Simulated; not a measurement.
# SrGaHSi5Re4La2, r2SCAN: a self-consistent calculation at fixed positions

Program: an electronic-structure code (development build), plane waves with its own PAW datasets. The cell is a stack of two films. It was generated, and needn't be a real material.

## Input

Lengths are in Å, energies in eV and positions fractional. Keys for the starting density, mixing and convergence are left out.

```yaml
crystal:
  lattice:
    - [4.353177, -0.034573, 0.002668]
    - [0.037556, -4.47922, -0.054862]
    - [0.008753, 0.165676, 13.910248]
  atoms:
    - { symbol: Sr, position: [0.464738, 0.258448, 0.047084] }
    - { symbol: Ga, position: [0.462882, 0.803319, 0.241446] }
    - { symbol: H, position: [0.463717, 0.15117, 0.238687] }
    - { symbol: Si, position: [0.96091, 0.70759, 0.141217] }
    - { symbol: Si, position: [0.117592, 0.104087, 0.937804] }
    - { symbol: Si, position: [0.115914, 0.597822, 0.545054] }
    - { symbol: Re, position: [0.123042, 0.098402, 0.449269] }
    - { symbol: Re, position: [0.618433, 0.10042, 0.34558] }
    - { symbol: Re, position: [0.608206, 0.594574, 0.45221] }
    - { symbol: Re, position: [0.108948, 0.606438, 0.349183] }
    - { symbol: La, position: [0.621014, 0.59932, 0.858948] }
    - { symbol: La, position: [0.617862, 0.101159, 0.62644] }
    - { symbol: Si, position: [0.110605, 0.107342, 0.792066] }
    - { symbol: Si, position: [0.116634, 0.597245, 0.696249] }
kpoints:
  mp_grid: { grid: [4, 4, 2], shift: [0.0, 0.5, 0.0] }
magnetization:
  spin_polarized: false
scf:
  occupations: { method: fermi_dirac }
  lower_state_search: "off"
hamiltonian:
  pseudopotentials: { kind: paw }
  xc: r2scan
basis:
  ecutwfc: 500
```

## Result

- Free energy: -66605.2646 eV per cell, -4757.5189 eV per atom (its zero depends on the PAW datasets)
- Energy extrapolated to zero smearing: -66605.1722 eV per cell
- Valence electrons: 126
- k-points at the start of the run: 16
- Spin: not polarised

Electrons near each atom are the smooth valence density's integral over a sphere (radii in Å: Sr 1.40, Ga 1.40, H 0.66, Si 1.40, Re 1.40, La 1.40). The spheres may overlap, only waves up to 11 Å⁻¹ are summed, and the values aren't ionic charges.

| Atom | Electrons |
|---|---|
| Sr 1 | 8.35 |
| Ga 2 | 13.17 |
| H 3 | 0.81 |
| Si 4 | 3.03 |
| Si 5 | 3.90 |
| Si 6 | 4.00 |
| Re 7 | 13.81 |
| Re 8 | 14.17 |
| Re 9 | 13.83 |
| Re 10 | 13.82 |
| La 11 | 8.24 |
| La 12 | 8.24 |
| Si 13 | 3.65 |
| Si 14 | 3.61 |

Long-wave Fourier components of the smooth valence density, as its integral over the cell times exp(-iG·r), in electrons:

| h k l | d, Å | Re | Im |
|---|---|---|---|
| 0 0 1 | 13.907 | -33.3 | -26.9 |
| 0 0 2 | 6.954 | 3.87 | 31.2 |
| 0 0 3 | 4.636 | 7.29 | -10.1 |
| 0 1 0 | 4.478 | 3.12 | 4.75 |
| 1 0 0 | 4.353 | -18.4 | -0.97 |
| 0 1 -1 | 4.293 | -11.9 | 1.24 |
| 0 1 1 | 4.233 | 6.48 | -6.88 |
| 1 0 1 | 4.156 | -9.70 | 7.56 |
| 1 0 -1 | 4.152 | 0.65 | -9.25 |
| 0 1 -2 | 3.807 | 0.57 | -9.66 |
| 0 1 2 | 3.724 | -8.51 | -19.0 |
| 1 0 2 | 3.692 | 5.74 | 2.83 |
| 1 0 -2 | 3.687 | 5.91 | -3.54 |
| 0 0 4 | 3.477 | -5.34 | 2.12 |

This state isn't known to be the ground state.
